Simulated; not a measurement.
# K4B2As4, a composed functional: a self-consistent calculation at fixed positions

Program: an electronic-structure code (development build), plane waves with its own PAW datasets. The cell is a known structure type with other elements put in, then strained and with its atoms displaced. It was generated, and needn't be a real material.

## Input

Lengths are in Å, energies in eV and positions fractional. Keys for the starting density, mixing and convergence are left out.

```yaml
crystal:
  lattice:
    - [0.188194, 0.139947, 6.137607]
    - [6.603998, -3.147091, 3.184711]
    - [6.386782, 3.092202, -2.80269]
  atoms:
    - { symbol: K, position: [0.341872, 0.054549, 0.65617] }
    - { symbol: K, position: [0.703983, 0.939316, 0.384957] }
    - { symbol: K, position: [0.136474, 0.704563, 0.0096] }
    - { symbol: K, position: [0.8102, 0.30373, 0.996414] }
    - { symbol: B, position: [0.22621, 0.504408, 0.456197] }
    - { symbol: B, position: [0.694373, 0.50325, 0.4812] }
    - { symbol: As, position: [0.255689, 0.802917, 0.385109] }
    - { symbol: As, position: [0.674486, 0.205772, 0.574734] }
    - { symbol: As, position: [0.24437, 0.44741, 0.824927] }
    - { symbol: As, position: [0.779139, 0.599426, 0.210073] }
kpoints:
  mp_grid: { grid: [2, 2, 2], shift: [0, 0, 0] }
magnetization:
  spin_polarized: false
scf:
  occupations: { method: fermi_dirac }
hamiltonian:
  pseudopotentials: { kind: paw }
  xc: { preset: r2scan0, exx: 0.235 }
basis:
  ecutwfc: 500
```

## Result

The hybrid ran on the mesh above. Its free energy and density were then corrected to a 4×3×3 mesh, by adding the change that an r2SCAN run showed between the two meshes.

- Free energy: -25935.6153 eV per cell, -2593.5615 eV per atom (its zero depends on the PAW datasets)
- Valence electrons: 102
- k-points at the start of the run: 8
- Spin: not polarised

Electrons near each atom are the smooth valence density's integral over a sphere (radii in Å: K 1.40, B 1.15, As 1.40). The spheres may overlap, only waves up to 11 Å⁻¹ are summed, and the values aren't ionic charges.

| Atom | Electrons |
|---|---|
| K 1 | 7.89 |
| K 2 | 7.91 |
| K 3 | 7.94 |
| K 4 | 7.93 |
| B 5 | 2.32 |
| B 6 | 2.30 |
| As 7 | 13.96 |
| As 8 | 14.12 |
| As 9 | 13.87 |
| As 10 | 14.06 |

Long-wave Fourier components of the smooth valence density, as its integral over the cell times exp(-iG·r), in electrons:

| h k l | d, Å | Re | Im |
|---|---|---|---|
| 0 1 1 | 6.486 | 6.45 | 1.65 |
| 0 1 0 | 5.745 | -11.0 | 3.67 |
| 0 0 1 | 5.696 | -12.0 | -3.69 |
| 1 1 0 | 5.672 | 7.32 | 10.4 |
| 1 0 -1 | 5.413 | -1.11 | 2.60 |
| 1 0 0 | 4.523 | -2.55 | 0.59 |
| 1 1 -1 | 4.316 | 11.0 | -0.95 |
| 1 1 1 | 3.776 | -23.3 | -1.92 |
| 1 2 0 | 3.679 | 13.8 | -4.63 |
| 1 -1 -1 | 3.647 | 21.4 | 4.33 |
| 1 2 1 | 3.637 | 9.22 | -13.0 |
| 0 2 1 | 3.597 | -1.67 | 6.74 |
| 0 1 2 | 3.560 | -7.26 | -11.3 |
| 1 0 -2 | 3.514 | -21.7 | 1.07 |

This state isn't known to be the ground state.
